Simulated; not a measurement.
# Pt6, r2SCAN: a self-consistent calculation at fixed positions

Program: an electronic-structure code (development build), plane waves with its own PAW datasets. The cell is a known structure type with other elements put in, then strained and with its atoms displaced. It was generated, and needn't be a real material.

## Input

Lengths are in Å, energies in eV and positions fractional. Keys for the starting density, mixing and convergence are left out.

```yaml
crystal:
  lattice:
    - [-0.046755, -0.023837, 4.822685]
    - [2.918146, -2.919265, 2.397295]
    - [2.994618, 2.948983, -2.454611]
  atoms:
    - { symbol: Pt, position: [0.22203, 0.033344, 0.000871] }
    - { symbol: Pt, position: [0.77186, 0.977778, 0.007755] }
    - { symbol: Pt, position: [0.655249, 0.474516, 0.823999] }
    - { symbol: Pt, position: [0.144327, 0.175967, 0.474862] }
    - { symbol: Pt, position: [0.346317, 0.476062, 0.159718] }
    - { symbol: Pt, position: [0.829605, 0.85872, 0.521008] }
kpoints:
  mp_grid: { grid: [5, 4, 4], shift: [0.0, 0.0, 0.0] }
magnetization:
  spin_polarized: false
scf:
  occupations: { method: tetrahedron }
  lower_state_search: "off"
hamiltonian:
  pseudopotentials: { kind: paw }
  xc: r2scan
basis:
  ecutwfc: 500
```

## Result

- Free energy: -75213.8667 eV per cell, -12535.6444 eV per atom (its zero depends on the PAW datasets)
- Valence electrons: 108
- k-points at the start of the run: 42
- Spin: not polarised

Electrons near each atom are the smooth valence density's integral over a sphere (radii in Å: Pt 1.40). The spheres may overlap, only waves up to 11 Å⁻¹ are summed, and the values aren't ionic charges.

| Atom | Electrons |
|---|---|
| Pt 1 | 18.27 |
| Pt 2 | 18.16 |
| Pt 3 | 17.46 |
| Pt 4 | 17.42 |
| Pt 5 | 17.49 |
| Pt 6 | 17.45 |

Long-wave Fourier components of the smooth valence density, as its integral over the cell times exp(-iG·r), in electrons:

| h k l | d, Å | Re | Im |
|---|---|---|---|
| 0 0 1 | 4.177 | 13.6 | -0.41 |
| 0 1 0 | 4.136 | 14.5 | -6.76 |
| 1 0 -1 | 3.772 | 3.89 | -1.21 |
| 1 1 -1 | 3.737 | 1.50 | -1.66 |
| 1 1 0 | 3.702 | 3.63 | 2.46 |
| 1 0 0 | 3.701 | 3.55 | 1.30 |
| 0 1 1 | 2.956 | -3.32 | -2.11 |
| 0 1 -1 | 2.922 | 1.42 | -0.20 |
| 2 1 -1 | 2.411 | 17.0 | 1.79 |
| 1 0 -2 | 2.343 | 22.8 | -1.37 |
| 1 1 -2 | 2.326 | -27.7 | -0.26 |
| 1 -1 -1 | 2.319 | -17.8 | -0.89 |
| 1 1 1 | 2.300 | 19.9 | 3.15 |
| 1 2 -1 | 2.295 | 19.0 | -0.54 |

This state isn't known to be the ground state.
